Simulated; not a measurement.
# BaTiO3, r2SCAN: a self-consistent calculation at fixed positions

Program: an electronic-structure code (development build), plane waves with its own PAW datasets. The cell is disordered. It was generated, and needn't be a real material.

## Input

Lengths are in Å, energies in eV and positions fractional. Keys for the starting density, mixing and convergence are left out.

```yaml
crystal:
  lattice:
    - [3.935391, 0.069293, -0.247261]
    - [0.030224, 4.825002, -0.479806]
    - [-0.25379, -0.665616, 3.904925]
  atoms:
    - { symbol: Ba, position: [0.779383, 0.282451, 0.334345] }
    - { symbol: Ti, position: [0.289155, 0.917848, 0.704799] }
    - { symbol: O, position: [0.852049, 0.722607, 0.859089] }
    - { symbol: O, position: [0.369179, 0.484252, 0.790731] }
    - { symbol: O, position: [0.15123, 0.614762, 0.125387] }
kpoints:
  mp_grid: { grid: [5, 4, 5], shift: [0.5, 0.0, 0.5] }
magnetization:
  spin_polarized: false
scf:
  occupations: { method: fermi_dirac }
  lower_state_search: "off"
hamiltonian:
  pseudopotentials: { kind: paw }
  xc: r2scan
basis:
  ecutwfc: 500
```

## Result

- Free energy: -10168.5577 eV per cell, -2033.7115 eV per atom (its zero depends on the PAW datasets)
- Energy extrapolated to zero smearing: -10168.4795 eV per cell
- Valence electrons: 40
- k-points at the start of the run: 51
- Spin: not polarised

Electrons near each atom are the smooth valence density's integral over a sphere (radii in Å: Ba 1.40, Ti 1.40, O 0.95). The spheres may overlap, only waves up to 11 Å⁻¹ are summed, and the values aren't ionic charges.

| Atom | Electrons |
|---|---|
| Ba 1 | 7.51 |
| Ti 2 | 10.67 |
| O 3 | 5.58 |
| O 4 | 5.59 |
| O 5 | 5.56 |

Long-wave Fourier components of the smooth valence density, as its integral over the cell times exp(-iG·r), in electrons:

| h k l | d, Å | Re | Im |
|---|---|---|---|
| 0 1 0 | 4.676 | -3.32 | 6.91 |
| 1 0 0 | 3.911 | 1.34 | -6.98 |
| 0 0 1 | 3.798 | 2.92 | 9.09 |
| 0 1 -1 | 3.421 | 2.80 | 1.34 |
| 1 -1 0 | 3.006 | -6.19 | -4.60 |
| 1 1 0 | 2.994 | 4.28 | 1.58 |
| 1 0 -1 | 2.913 | -4.41 | 4.22 |
| 1 1 -1 | 2.727 | -6.75 | 8.33 |
| 0 1 1 | 2.629 | -10.8 | 8.12 |
| 1 0 1 | 2.569 | 8.58 | -4.53 |
| 1 -1 1 | 2.446 | 6.75 | 5.97 |
| 0 2 0 | 2.338 | 1.87 | 1.91 |
| 1 -1 -1 | 2.278 | -2.41 | -3.91 |
| 0 2 -1 | 2.276 | 5.50 | -9.16 |

This state isn't known to be the ground state.
